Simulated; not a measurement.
# Yb2Ce2Se5, r2SCAN: a self-consistent calculation at fixed positions

Program: an electronic-structure code (development build), plane waves with its own PAW datasets. The cell is a crystal's, with a point defect. It was generated, and needn't be a real material.

## Input

Lengths are in Å, energies in eV and positions fractional. Keys for the starting density, mixing and convergence are left out.

```yaml
crystal:
  lattice:
    - [3.944532, 0.04582, 0.085353]
    - [1.897871, -6.681148, 0.080994]
    - [-0.209702, 0.057982, -9.946952]
  atoms:
    - { symbol: Yb, position: [0.024238, 0.002616, 0.997474] }
    - { symbol: Yb, position: [0.022912, 0.954821, 0.488031] }
    - { symbol: Ce, position: [0.754634, 0.485903, 0.761896] }
    - { symbol: Ce, position: [0.200499, 0.49701, 0.262505] }
    - { symbol: Se, position: [0.026749, 0.856594, 0.754235] }
    - { symbol: Se, position: [0.950765, 0.16302, 0.248735] }
    - { symbol: Se, position: [0.389039, 0.291381, 0.926153] }
    - { symbol: Se, position: [0.589058, 0.710251, 0.062527] }
    - { symbol: Se, position: [0.324686, 0.289444, 0.560083] }
kpoints:
  mp_grid: { grid: [5, 3, 2], shift: [0.0, 0.0, 0.0] }
magnetization:
  spin_polarized: false
scf:
  occupations: { method: gaussian, width: 0.0508 }
  lower_state_search: standard
hamiltonian:
  pseudopotentials: { kind: paw }
  xc: r2scan
basis:
  ecutwfc: 500
```

## Result

- Free energy: -68196.8301 eV per cell, -7577.4256 eV per atom (its zero depends on the PAW datasets)
- Energy extrapolated to zero smearing: -68196.8213 eV per cell
- Valence electrons: 152
- k-points at the start of the run: 16
- Spin: not polarised

Electrons near each atom are the smooth valence density's integral over a sphere (radii in Å: Yb 1.40, Ce 1.40, Se 1.40). The spheres may overlap, only waves up to 11 Å⁻¹ are summed, and the values aren't ionic charges.

| Atom | Electrons |
|---|---|
| Yb 1 | 22.16 |
| Yb 2 | 21.99 |
| Ce 3 | 9.19 |
| Ce 4 | 9.21 |
| Se 5 | 15.18 |
| Se 6 | 15.21 |
| Se 7 | 15.18 |
| Se 8 | 15.12 |
| Se 9 | 15.05 |

Long-wave Fourier components of the smooth valence density, as its integral over the cell times exp(-iG·r), in electrons:

| h k l | d, Å | Re | Im |
|---|---|---|---|
| 0 0 1 | 9.940 | 14.3 | 5.36 |
| 0 1 0 | 6.702 | 29.5 | -10.6 |
| 0 1 -1 | 5.589 | 3.77 | 8.56 |
| 0 1 1 | 5.526 | -7.78 | 6.00 |
| 0 0 2 | 4.970 | 25.0 | -1.57 |
| 0 1 -2 | 4.016 | 19.9 | -4.49 |
| 0 1 2 | 3.969 | 37.3 | 2.17 |
| 1 0 0 | 3.805 | 37.1 | -16.0 |
| 1 1 0 | 3.758 | 34.9 | 6.88 |
| 1 0 -1 | 3.599 | -16.7 | 14.3 |
| 1 1 -1 | 3.568 | 17.9 | -11.3 |
| 1 0 1 | 3.509 | -7.95 | 5.17 |
| 1 1 1 | 3.464 | -16.0 | -17.4 |
| 0 2 0 | 3.351 | 3.88 | 16.8 |

This state isn't known to be the ground state.
